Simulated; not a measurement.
# Sm2Rb2Cd2Se6, PBE: a self-consistent calculation at fixed positions

Program: an electronic-structure code (development build), plane waves with its own PAW datasets. The cell is disordered. It was generated, and needn't be a real material.

## Input

Lengths are in Å, energies in eV and positions fractional. Keys for the starting density, mixing and convergence are left out.

```yaml
crystal:
  lattice:
    - [7.560587, 0.073379, -0.856296]
    - [0.669397, 7.045055, 0.82607]
    - [1.764261, 0.680077, 7.373522]
  atoms:
    - { symbol: Sm, position: [0.83441, 0.109184, 0.028447] }
    - { symbol: Sm, position: [0.827101, 0.280886, 0.527637] }
    - { symbol: Rb, position: [0.368774, 0.449253, 0.74589] }
    - { symbol: Rb, position: [0.125742, 0.701031, 0.304517] }
    - { symbol: Cd, position: [0.594013, 0.662296, 0.22282] }
    - { symbol: Cd, position: [0.609333, 0.889806, 0.515027] }
    - { symbol: Se, position: [0.500073, 0.265644, 0.275033] }
    - { symbol: Se, position: [0.168549, 0.27032, 0.16476] }
    - { symbol: Se, position: [0.406822, 0.0011, 0.011415] }
    - { symbol: Se, position: [0.237108, 0.110914, 0.530764] }
    - { symbol: Se, position: [0.152818, 0.853743, 0.849168] }
    - { symbol: Se, position: [0.718104, 0.651841, 0.849888] }
kpoints:
  mp_grid: { grid: [3, 3, 3], shift: [0.5, 0.5, 0.5] }
magnetization:
  spin_polarized: false
scf:
  occupations: { method: fermi_dirac }
  lower_state_search: "off"
hamiltonian:
  pseudopotentials: { kind: paw }
  xc: pbe
basis:
  ecutwfc: 420
```

## Result

- Free energy: -72342.3849 eV per cell, -6028.5321 eV per atom (its zero depends on the PAW datasets)
- Energy extrapolated to zero smearing: -72341.4377 eV per cell
- Valence electrons: 186
- k-points at the start of the run: 14
- Spin: not polarised

Electrons near each atom are the smooth valence density's integral over a sphere (radii in Å: Sm 1.40, Rb 1.40, Cd 1.40, Se 1.40). The spheres may overlap, only waves up to 11 Å⁻¹ are summed, and the values aren't ionic charges.

| Atom | Electrons |
|---|---|
| Sm 1 | 13.57 |
| Sm 2 | 13.62 |
| Rb 3 | 7.47 |
| Rb 4 | 7.46 |
| Cd 5 | 18.63 |
| Cd 6 | 18.61 |
| Se 7 | 14.91 |
| Se 8 | 14.88 |
| Se 9 | 14.79 |
| Se 10 | 14.83 |
| Se 11 | 14.81 |
| Se 12 | 14.80 |

Long-wave Fourier components of the smooth valence density, as its integral over the cell times exp(-iG·r), in electrons:

| h k l | d, Å | Re | Im |
|---|---|---|---|
| 1 0 0 | 7.536 | -29.2 | 1.90 |
| 0 0 1 | 7.380 | 5.10 | -17.7 |
| 0 1 0 | 6.932 | 26.3 | -5.21 |
| 0 1 1 | 5.697 | -19.3 | 18.8 |
| 1 0 1 | 5.574 | 4.82 | 10.3 |
| 1 1 0 | 5.275 | -17.6 | -30.2 |
| 1 0 -1 | 5.016 | 7.09 | -23.6 |
| 1 -1 0 | 4.945 | 17.7 | -2.01 |
| 1 1 1 | 4.871 | 13.6 | 10.2 |
| 0 1 -1 | 4.587 | 19.9 | 2.53 |
| 1 -1 -1 | 4.277 | -4.80 | -1.15 |
| 1 -1 1 | 3.958 | 16.3 | -15.8 |
| 1 1 -1 | 3.880 | 5.27 | -10.8 |
| 2 0 0 | 3.768 | -19.7 | -29.4 |

This state isn't known to be the ground state.
